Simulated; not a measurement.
# HoBaFe2O5, PBE: a self-consistent calculation at fixed positions

Program: an electronic-structure code (development build), plane waves with its own PAW datasets. The cell is a slab in vacuum. It was generated, and needn't be a real material.

## Input

Lengths are in Å, energies in eV and positions fractional. Keys for the starting density, mixing and convergence are left out.

```yaml
crystal:
  lattice:
    - [5.64919, 0.0, 0.0]
    - [2.444161, 8.39224, 0.0]
    - [0.0, 0.0, 13.319988]
  atoms:
    - { symbol: Ho, position: [0.184899, 0.552631, 0.08252] }
    - { symbol: Ba, position: [0.363314, 0.091883, 0.191681] }
    - { symbol: Fe, position: [0.543933, 0.750497, 0.029785] }
    - { symbol: Fe, position: [0.773839, 0.306893, 0.121944] }
    - { symbol: O, position: [0.884334, 0.101491, 0.17809] }
    - { symbol: O, position: [0.791754, 0.764297, 0.130323] }
    - { symbol: O, position: [0.56015, 0.323027, 0.016652] }
    - { symbol: O, position: [0.316315, 0.760588, 0.129172] }
    - { symbol: O, position: [0.051514, 0.311581, 0.020241] }
kpoints:
  mp_grid: { grid: [4, 2, 1], shift: [0.5, 0.5, 0.0] }
magnetization:
  spin_polarized: false
scf:
  occupations: { method: fermi_dirac }
  lower_state_search: "off"
hamiltonian:
  pseudopotentials: { kind: paw }
  xc: pbe
basis:
  ecutwfc: 420
```

## Result

- Free energy: -29057.7589 eV per cell, -3228.6399 eV per atom (its zero depends on the PAW datasets)
- Energy extrapolated to zero smearing: -29057.1886 eV per cell
- Valence electrons: 93
- k-points at the start of the run: 4
- Spin: not polarised

Electrons near each atom are the smooth valence density's integral over a sphere (radii in Å: Ho 1.40, Ba 1.40, Fe 1.40, O 0.95). The spheres may overlap, only waves up to 11 Å⁻¹ are summed, and the values aren't ionic charges.

| Atom | Electrons |
|---|---|
| Ho 1 | 18.83 |
| Ba 2 | 7.28 |
| Fe 3 | 15.62 |
| Fe 4 | 15.86 |
| O 5 | 5.48 |
| O 6 | 5.42 |
| O 7 | 5.44 |
| O 8 | 5.54 |
| O 9 | 5.38 |

Long-wave Fourier components of the smooth valence density, as its integral over the cell times exp(-iG·r), in electrons:

| h k l | d, Å | Re | Im |
|---|---|---|---|
| 0 0 1 | 13.320 | 70.5 | -47.8 |
| 0 1 0 | 8.392 | -15.8 | 0.12 |
| 0 1 1 | 7.100 | -22.2 | 6.06 |
| 0 1 -1 | 7.100 | -15.4 | 2.01 |
| 0 0 2 | 6.660 | 25.0 | -60.1 |
| 1 0 0 | 5.424 | -5.18 | 1.12 |
| 1 1 0 | 5.277 | 6.73 | -5.42 |
| 0 1 2 | 5.217 | -18.9 | 21.4 |
| 0 1 -2 | 5.217 | -20.9 | -2.66 |
| 1 0 1 | 5.023 | -4.16 | -1.71 |
| 1 0 -1 | 5.023 | -7.38 | 1.97 |
| 1 1 1 | 4.906 | 3.90 | -10.6 |
| 1 1 -1 | 4.906 | 4.79 | 1.82 |
| 0 0 3 | 4.440 | -6.03 | -40.6 |

This state isn't known to be the ground state.
